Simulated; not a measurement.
# Pb2I2Se2Be, a composed functional: a self-consistent calculation at fixed positions

Program: an electronic-structure code (development build), plane waves with its own PAW datasets. The cell is a crystal's, with a point defect. It was generated, and needn't be a real material.

## Input

Lengths are in Å, energies in eV and positions fractional. Keys for the starting density, mixing and convergence are left out.

```yaml
crystal:
  lattice:
    - [4.649276, 0.052656, 0.019569]
    - [0.052656, 4.58587, -0.057344]
    - [0.04064, -0.119089, 9.525507]
  atoms:
    - { symbol: Pb, position: [0.248958, 0.295175, 0.188168] }
    - { symbol: Pb, position: [0.739701, 0.741563, 0.838542] }
    - { symbol: I, position: [0.248247, 0.279549, 0.61863] }
    - { symbol: I, position: [0.807455, 0.752871, 0.341849] }
    - { symbol: Se, position: [0.718194, 0.241018, 0.001547] }
    - { symbol: Se, position: [0.178993, 0.715635, 0.988564] }
    - { symbol: Be, position: [0.606473, 0.24135, 0.484886] }
kpoints:
  mp_grid: { grid: [4, 4, 2], shift: [0.5, 0.0, 0.5] }
magnetization:
  spin_polarized: false
scf:
  occupations: { method: fermi_dirac, width: 0.1222 }
  lower_state_search: "off"
hamiltonian:
  pseudopotentials: { kind: paw }
  xc: { exchange: { rpbe: 0.73, rpw86: 0.27 }, correlation: pbe }
basis:
  ecutwfc: 420
```

## Result

- Free energy: -50006.7971 eV per cell, -7143.8282 eV per atom (its zero depends on the PAW datasets)
- Energy extrapolated to zero smearing: -50006.7341 eV per cell
- Valence electrons: 96
- k-points at the start of the run: 16
- Spin: not polarised

Electrons near each atom are the smooth valence density's integral over a sphere (radii in Å: Pb 1.40, I 1.40, Se 1.40, Be 1.31). The spheres may overlap, only waves up to 11 Å⁻¹ are summed, and the values aren't ionic charges.

| Atom | Electrons |
|---|---|
| Pb 1 | 11.93 |
| Pb 2 | 12.08 |
| I 3 | 15.21 |
| I 4 | 15.06 |
| Se 5 | 15.07 |
| Se 6 | 15.14 |
| Be 7 | 1.71 |

Long-wave Fourier components of the smooth valence density, as its integral over the cell times exp(-iG·r), in electrons:

| h k l | d, Å | Re | Im |
|---|---|---|---|
| 0 0 1 | 9.523 | 20.2 | -2.74 |
| 0 0 2 | 4.761 | 11.6 | 2.85 |
| 1 0 0 | 4.648 | 6.48 | 0.78 |
| 0 1 0 | 4.584 | -7.67 | -0.61 |
| 1 0 1 | 4.192 | 3.15 | 0.97 |
| 0 1 -1 | 4.171 | -2.74 | 4.35 |
| 1 0 -1 | 4.163 | -1.39 | 8.64 |
| 0 1 1 | 4.090 | -0.80 | 4.39 |
| 0 1 -2 | 3.345 | 35.3 | -7.37 |
| 1 0 2 | 3.341 | -31.0 | 2.06 |
| 1 0 -2 | 3.311 | 32.6 | -5.16 |
| 1 1 0 | 3.302 | -16.3 | 17.8 |
| 0 1 2 | 3.262 | -35.1 | -1.27 |
| 1 -1 0 | 3.227 | 13.6 | -3.83 |

This state isn't known to be the ground state.
